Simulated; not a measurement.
# F6AgPd, PBEsol +U with spin-orbit coupling: a self-consistent calculation at fixed positions

Program: an electronic-structure code (development build), plane waves with its own PAW datasets. The cell is a known structure type with other elements put in, then strained and with its atoms displaced. It was generated, and needn't be a real material.

## Input

Lengths are in Å, energies in eV and positions fractional. Keys for the starting density, mixing and convergence are left out.

```yaml
crystal:
  lattice:
    - [5.081041, 0.025629, 0.034533]
    - [-2.518325, 4.378249, 0.034298]
    - [-2.500515, 1.507094, 4.785105]
  atoms:
    - { symbol: F, position: [0.251062, 0.098192, 0.737889] }
    - { symbol: F, position: [0.95495, 0.482195, 0.734801] }
    - { symbol: F, position: [0.562815, 0.778314, 0.711904] }
    - { symbol: F, position: [0.76215, 0.907806, 0.234446] }
    - { symbol: F, position: [0.072406, 0.589657, 0.234883] }
    - { symbol: F, position: [0.427332, 0.267947, 0.219304] }
    - { symbol: Ag, position: [0.497381, 0.500501, 0.507222] }
    - { symbol: Pd, position: [0.994883, 0.966534, 0.038648], spin: 1, spin_axis: [-0.44609, 0.26886, 0.85365] }
kpoints:
  mp_grid: { grid: [4, 4, 4], shift: [0.5, 0.5, 0.0] }
magnetization:
  noncollinear: true
  spin_orbit: true
scf:
  occupations: { method: cold, width: 0.0936 }
hamiltonian:
  pseudopotentials: { kind: paw_fr }
  xc: pbesol
  hubbard:
    projectors: all-electron-ortho-atomic
    sites: [{ species: Pd, l: d, u_eff: 2.69 }]
basis:
  ecutwfc: 420
```

## Result

- Free energy: -19225.0629 eV per cell, -2403.1329 eV per atom (its zero depends on the PAW datasets)
- Energy extrapolated to zero smearing: -19225.0665 eV per cell
- Valence electrons: 79
- k-points at the start of the run: 64
- Spin: spinor wavefunctions
- Total spin moment of the cell: about (0.9, -0.6, 0.1) μB

Electrons near each atom are the smooth valence density's integral over a sphere (radii in Å: F 0.96, Ag 1.40, Pd 1.40). The spheres may overlap, only waves up to 11 Å⁻¹ are summed, and the values aren't ionic charges. The spin moments are the program's own, under a smooth weight round each atom that overlaps its neighbours', so an atom can show some of a neighbour's spin and they needn't add up to the total.

| Atom | Electrons | Spin moment (x, y, z), μB |
|---|---|---|
| F 1 | 6.62 | 0.15, -0.13, -0.01 |
| F 2 | 6.55 | 0.17, -0.14, -0.01 |
| F 3 | 6.60 | 0.12, -0.09, 0.00 |
| F 4 | 6.73 | 0.06, -0.05, 0.00 |
| F 5 | 6.69 | 0.04, -0.02, 0.01 |
| F 6 | 6.59 | 0.03, 0.00, 0.02 |
| Ag 7 | 18.11 | 0.53, -0.44, -0.06 |
| Pd 8 | 17.56 | -0.19, 0.22, 0.11 |

Eigenvalues of the Hubbard occupation matrices (spin and orbital together):

- Pd 8 4d: 0.45 0.46 0.48 0.83 0.97 0.98 0.99 0.99 0.99 0.99

Long-wave Fourier components of the smooth valence density, as its integral over the cell times exp(-iG·r), in electrons:

| h k l | d, Å | Re | Im |
|---|---|---|---|
| 0 0 1 | 4.784 | -1.64 | -2.75 |
| 1 0 0 | 4.249 | -0.43 | -1.18 |
| 1 -1 -1 | 4.188 | 0.10 | 0.55 |
| 0 1 0 | 4.171 | -2.15 | 5.24 |
| 0 1 1 | 3.784 | 26.0 | -2.01 |
| 1 -1 0 | 3.738 | 26.7 | -3.09 |
| 1 0 -1 | 3.722 | 24.1 | 4.16 |
| 1 0 1 | 2.817 | 25.0 | -3.18 |
| 1 -1 -2 | 2.775 | 21.7 | 6.39 |
| 0 1 -1 | 2.747 | 21.8 | 3.21 |
| 1 1 0 | 2.547 | 3.99 | 5.62 |
| 2 -1 -1 | 2.540 | 4.44 | 2.96 |
| 1 -2 -1 | 2.525 | 11.0 | -1.56 |
| 0 1 2 | 2.429 | 0.03 | -3.06 |

This state isn't known to be the ground state.
